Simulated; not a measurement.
# Al3Y3Ge2Ni, a composed functional: a self-consistent calculation at fixed positions

Program: an electronic-structure code (development build), plane waves with its own PAW datasets. The cell is disordered. It was generated, and needn't be a real material.

## Input

Lengths are in Å, energies in eV and positions fractional. Keys for the starting density, mixing and convergence are left out.

```yaml
crystal:
  lattice:
    - [6.056581, 0.014058, -0.680911]
    - [0.297379, 5.318439, -0.780416]
    - [-0.374729, 0.91686, 5.883617]
  atoms:
    - { symbol: Al, position: [0.268294, 0.070099, 0.151985] }
    - { symbol: Al, position: [0.942527, 0.921207, 0.645482] }
    - { symbol: Al, position: [0.511525, 0.300105, 0.477873] }
    - { symbol: "Y", position: [0.479945, 0.805782, 0.570994] }
    - { symbol: "Y", position: [0.769452, 0.042784, 0.059176] }
    - { symbol: "Y", position: [0.443299, 0.57213, 0.061135] }
    - { symbol: Ge, position: [0.896163, 0.522882, 0.926213] }
    - { symbol: Ge, position: [0.960849, 0.499708, 0.487123] }
    - { symbol: Ni, position: [0.233303, 0.219238, 0.746585] }
kpoints:
  mp_grid: { grid: [3, 4, 3], shift: [0.0, 0.0, 0.0] }
magnetization:
  spin_polarized: false
scf:
  occupations: { method: methfessel_paxton, width: 0.0427 }
  lower_state_search: "off"
hamiltonian:
  pseudopotentials: { kind: paw }
  xc:
    exchange: { pbe: { weight: 1.0, kappa: 0.876, mu: 0.1836 } }
    correlation: { pbe: { weight: 1.0, beta: 0.0378 } }
basis:
  ecutwfc: 420
```

## Result

- Free energy: -27529.8355 eV per cell, -3058.8706 eV per atom (its zero depends on the PAW datasets)
- Energy extrapolated to zero smearing: -27529.8360 eV per cell
- Valence electrons: 88
- k-points at the start of the run: 19
- Spin: not polarised

Electrons near each atom are the smooth valence density's integral over a sphere (radii in Å: Al 1.40, Y 1.40, Ge 1.40, Ni 1.38). The spheres may overlap, only waves up to 11 Å⁻¹ are summed, and the values aren't ionic charges.

| Atom | Electrons |
|---|---|
| Al 1 | 2.13 |
| Al 2 | 2.15 |
| Al 3 | 2.19 |
| Y 4 | 9.08 |
| Y 5 | 8.92 |
| Y 6 | 9.01 |
| Ge 7 | 12.91 |
| Ge 8 | 12.84 |
| Ni 9 | 17.61 |

Long-wave Fourier components of the smooth valence density, as its integral over the cell times exp(-iG·r), in electrons:

| h k l | d, Å | Re | Im |
|---|---|---|---|
| 1 0 0 | 5.987 | 7.52 | -2.52 |
| 0 0 1 | 5.876 | 4.65 | 18.2 |
| 0 1 0 | 5.368 | -15.0 | -6.67 |
| 1 0 -1 | 4.612 | -14.6 | 2.54 |
| 1 1 0 | 4.155 | -26.8 | -12.8 |
| 0 1 1 | 4.000 | 10.8 | -2.57 |
| 0 1 -1 | 3.928 | -11.1 | -2.42 |
| 1 0 1 | 3.872 | 11.4 | 12.4 |
| 1 -1 0 | 3.855 | -1.01 | 3.25 |
| 1 1 -1 | 3.576 | 0.71 | 27.1 |
| 1 -1 -1 | 3.425 | 3.02 | -9.01 |
| 1 1 1 | 3.235 | 19.2 | -13.3 |
| 1 -1 1 | 3.053 | 12.5 | 10.2 |
| 2 0 0 | 2.993 | 2.14 | 17.5 |

This state isn't known to be the ground state.
